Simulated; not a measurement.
# Bi4O6, r2SCAN: a self-consistent calculation at fixed positions

Program: an electronic-structure code (development build), plane waves with its own PAW datasets. The cell is disordered. It was generated, and needn't be a real material.

## Input

Lengths are in Å, energies in eV and positions fractional. Keys for the starting density, mixing and convergence are left out.

```yaml
crystal:
  lattice:
    - [5.4984, -0.01759, -0.045574]
    - [-2.184209, 5.059237, -0.88683]
    - [-0.089933, 0.541183, 6.563668]
  atoms:
    - { symbol: Bi, position: [0.007504, 0.924101, 0.510715] }
    - { symbol: Bi, position: [0.601101, 0.162748, 0.329861] }
    - { symbol: Bi, position: [0.96794, 0.43233, 0.767295] }
    - { symbol: Bi, position: [0.264673, 0.529761, 0.311468] }
    - { symbol: O, position: [0.90443, 0.660014, 0.123152] }
    - { symbol: O, position: [0.970457, 0.053079, 0.132762] }
    - { symbol: O, position: [0.569068, 0.543975, 0.910168] }
    - { symbol: O, position: [0.445747, 0.00543, 0.737625] }
    - { symbol: O, position: [0.76015, 0.932598, 0.853566] }
    - { symbol: O, position: [0.324113, 0.83226, 0.005466] }
kpoints:
  mp_grid: { grid: [4, 4, 3], shift: [0.0, 0.0, 0.0] }
magnetization:
  spin_polarized: false
scf:
  occupations: { method: fermi_dirac }
  lower_state_search: "off"
hamiltonian:
  pseudopotentials: { kind: paw }
  xc: r2scan
basis:
  ecutwfc: 500
```

## Result

- Free energy: -53032.2208 eV per cell, -5303.2221 eV per atom (its zero depends on the PAW datasets)
- Energy extrapolated to zero smearing: -53032.0879 eV per cell
- Valence electrons: 96
- k-points at the start of the run: 26
- Spin: not polarised

Electrons near each atom are the smooth valence density's integral over a sphere (radii in Å: Bi 1.40, O 0.95). The spheres may overlap, only waves up to 11 Å⁻¹ are summed, and the values aren't ionic charges.

| Atom | Electrons |
|---|---|
| Bi 1 | 12.66 |
| Bi 2 | 12.61 |
| Bi 3 | 12.49 |
| Bi 4 | 12.61 |
| O 5 | 5.30 |
| O 6 | 5.32 |
| O 7 | 5.24 |
| O 8 | 5.29 |
| O 9 | 5.23 |
| O 10 | 5.29 |

Long-wave Fourier components of the smooth valence density, as the integral over the cell of the density times exp(-iG·r), in electrons:

| h k l | d, Å | Re | Im |
|---|---|---|---|
| 0 0 1 | 6.555 | -0.83 | -4.60 |
| 0 1 0 | 5.109 | 4.56 | 3.88 |
| 1 0 0 | 5.048 | 10.0 | 2.14 |
| 1 -1 0 | 4.620 | -10.0 | 2.58 |
| 0 1 -1 | 4.229 | -4.53 | 6.85 |
| 1 0 -1 | 4.116 | 2.85 | -0.28 |
| 1 0 1 | 3.892 | -10.7 | 9.11 |
| 0 1 1 | 3.856 | -8.61 | 7.52 |
| 1 -1 1 | 3.836 | 0.41 | -0.26 |
| 1 -1 -1 | 3.719 | -1.65 | 6.36 |
| 0 0 2 | 3.278 | -9.96 | 12.2 |
| 1 1 0 | 3.039 | 4.00 | 11.4 |
| 0 1 -2 | 2.886 | 5.82 | 19.8 |
| 1 1 -1 | 2.859 | -21.2 | -0.56 |

This state isn't known to be the ground state.
